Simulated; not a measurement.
# RbFe2N4, PBE +U: a self-consistent calculation at fixed positions

Program: an electronic-structure code (development build), plane waves with its own PAW datasets. The cell is a known structure type with other elements put in, then strained and with its atoms displaced. It was generated, and needn't be a real material.

## Input

Lengths are in Å, energies in eV and positions fractional. Keys for the starting density, mixing and convergence are left out.

```yaml
crystal:
  lattice:
    - [3.670511, 0.024119, 0.069807]
    - [-1.814368, 3.213526, -0.025704]
    - [0.157046, -2.124369, 9.503877]
  atoms:
    - { symbol: Rb, position: [0.023237, 0.987125, 0.009293] }
    - { symbol: Fe, position: [0.210551, 0.399916, 0.642503], spin: 4.0 }
    - { symbol: Fe, position: [0.746827, 0.553691, 0.343421], spin: 4.0 }
    - { symbol: "N", position: [0.108615, 0.240395, 0.389273] }
    - { symbol: "N", position: [0.886724, 0.722846, 0.612951] }
    - { symbol: "N", position: [0.367169, 0.600176, 0.871748] }
    - { symbol: "N", position: [0.718086, 0.42329, 0.118459] }
kpoints:
  mp_grid: { grid: [6, 6, 2], shift: [0.5, 0.5, 0.5] }
magnetization:
  spin_polarized: true
scf:
  occupations: { method: gaussian, width: 0.022 }
hamiltonian:
  pseudopotentials: { kind: paw }
  xc: pbe
  hubbard:
    projectors: atomic
    sites: [{ species: Fe, l: d, u_eff: 5.41 }]
    double_counting: amf
basis:
  ecutwfc: 420
```

## Result

- Free energy: -13756.2663 eV per cell, -1965.1809 eV per atom (its zero depends on the PAW datasets)
- Energy extrapolated to zero smearing: -13756.2660 eV per cell
- Valence electrons: 61
- k-points at the start of the run: 36
- Spin: collinear
- Total spin moment of the cell: about 2.2 μB

Electrons near each atom are the smooth valence density's integral over a sphere (radii in Å: Rb 1.40, Fe 1.40, N 1.02). The spheres may overlap, only waves up to 11 Å⁻¹ are summed, and the values aren't ionic charges. The spin moments are the program's own, from other spheres that don't overlap.

| Atom | Electrons | Spin moment, μB |
|---|---|---|
| Rb 1 | 7.75 | -0.03 |
| Fe 2 | 15.16 | 0.29 |
| Fe 3 | 15.15 | 0.15 |
| N 4 | 4.54 | 0.49 |
| N 5 | 4.54 | 0.65 |
| N 6 | 4.38 | 1.49 |
| N 7 | 4.47 | -1.20 |

Long-wave Fourier components of the smooth valence density, as its integral over the cell times exp(-iG·r), in electrons:

| h k l | d, Å | Re | Im |
|---|---|---|---|
| 0 0 1 | 9.505 | -10.4 | -1.01 |
| 0 0 2 | 4.753 | -0.23 | -1.47 |
| 0 1 -1 | 3.203 | 11.1 | 1.63 |
| 1 0 0 | 3.199 | 9.49 | 0.60 |
| 0 0 3 | 3.168 | 25.1 | 1.60 |
| 0 1 0 | 3.149 | -22.1 | -2.25 |
| 1 -1 0 | 3.142 | 16.2 | -1.45 |
| 1 -1 1 | 3.115 | -22.7 | -1.18 |
| 1 0 -1 | 3.105 | -22.9 | -0.25 |
| 1 0 1 | 2.963 | 15.5 | 1.61 |
| 0 1 -2 | 2.933 | 16.6 | 0.40 |
| 1 -1 -1 | 2.866 | 13.4 | -1.65 |
| 0 1 1 | 2.814 | 12.9 | 3.64 |
| 1 -1 2 | 2.807 | 9.75 | 1.36 |

A later search on this cell and these settings reached a state 1.8 meV per atom lower, so the state above isn't the ground state.
